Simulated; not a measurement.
# YAg4Sb2, PBE: a self-consistent calculation at fixed positions

Program: an electronic-structure code (development build), plane waves with its own PAW datasets. The cell is a known structure type with other elements put in, at an estimated volume. It was generated, and needn't be a real material.

## Input

Lengths are in Å, energies in eV and positions fractional. Keys for the starting density, mixing and convergence are left out.

```yaml
crystal:
  lattice:
    - [4.691073, 0.0, 0.0]
    - [-2.345536, 4.062591, 0.0]
    - [0.0, -2.708391, 8.256185]
  atoms:
    - { symbol: "Y", position: [0.0, 0.0, 0.0] }
    - { symbol: Ag, position: [0.14193, 0.28386, 0.42579] }
    - { symbol: Ag, position: [0.85807, 0.71614, 0.57421] }
    - { symbol: Ag, position: [0.43502, 0.87004, 0.30506] }
    - { symbol: Ag, position: [0.56498, 0.12996, 0.69494] }
    - { symbol: Sb, position: [0.25457, 0.50914, 0.76371] }
    - { symbol: Sb, position: [0.74543, 0.49086, 0.23629] }
kpoints:
  mp_grid: { grid: [5, 5, 2], shift: [0.0, 0.0, 0.0] }
magnetization:
  spin_polarized: false
scf:
  occupations: { method: fermi_dirac }
  lower_state_search: "off"
hamiltonian:
  pseudopotentials: { kind: paw }
  xc: pbe
basis:
  ecutwfc: 420
```

## Result

- Free energy: -47181.3973 eV per cell, -6740.1996 eV per atom (its zero depends on the PAW datasets)
- Energy extrapolated to zero smearing: -47181.3550 eV per cell
- Valence electrons: 117
- k-points at the start of the run: 18
- Spin: not polarised

Electrons near each atom are the smooth valence density's integral over a sphere (radii in Å: Y 1.40, Ag 1.40, Sb 1.40). The spheres may overlap, only waves up to 11 Å⁻¹ are summed, and the values aren't ionic charges.

| Atom | Electrons |
|---|---|
| Y 1 | 8.72 |
| Ag 2 | 18.07 |
| Ag 3 | 18.07 |
| Ag 4 | 18.12 |
| Ag 5 | 18.12 |
| Sb 6 | 13.20 |
| Sb 7 | 13.20 |

Long-wave Fourier components of the smooth valence density, as its integral over the cell times exp(-iG·r), in electrons:

| h k l | d, Å | Re | Im |
|---|---|---|---|
| 0 0 1 | 8.256 | -32.0 | 0.00 |
| 0 0 2 | 4.128 | -20.0 | 0.00 |
| 0 1 -1 | 4.009 | -2.48 | 0.00 |
| 1 0 0 | 4.009 | -2.49 | 0.00 |
| 1 -1 0 | 4.009 | -2.49 | 0.00 |
| 0 1 0 | 3.860 | -0.73 | 0.00 |
| 1 -1 1 | 3.860 | -0.74 | 0.00 |
| 1 0 -1 | 3.860 | -0.74 | 0.00 |
| 0 1 -2 | 3.397 | -1.40 | 0.00 |
| 1 0 1 | 3.397 | -1.40 | 0.00 |
| 1 -1 -1 | 3.397 | -1.40 | 0.00 |
| 0 1 1 | 3.141 | 8.04 | 0.00 |
| 1 0 -2 | 3.141 | 8.03 | 0.00 |
| 1 -1 2 | 3.141 | 8.03 | 0.00 |

This state isn't known to be the ground state.
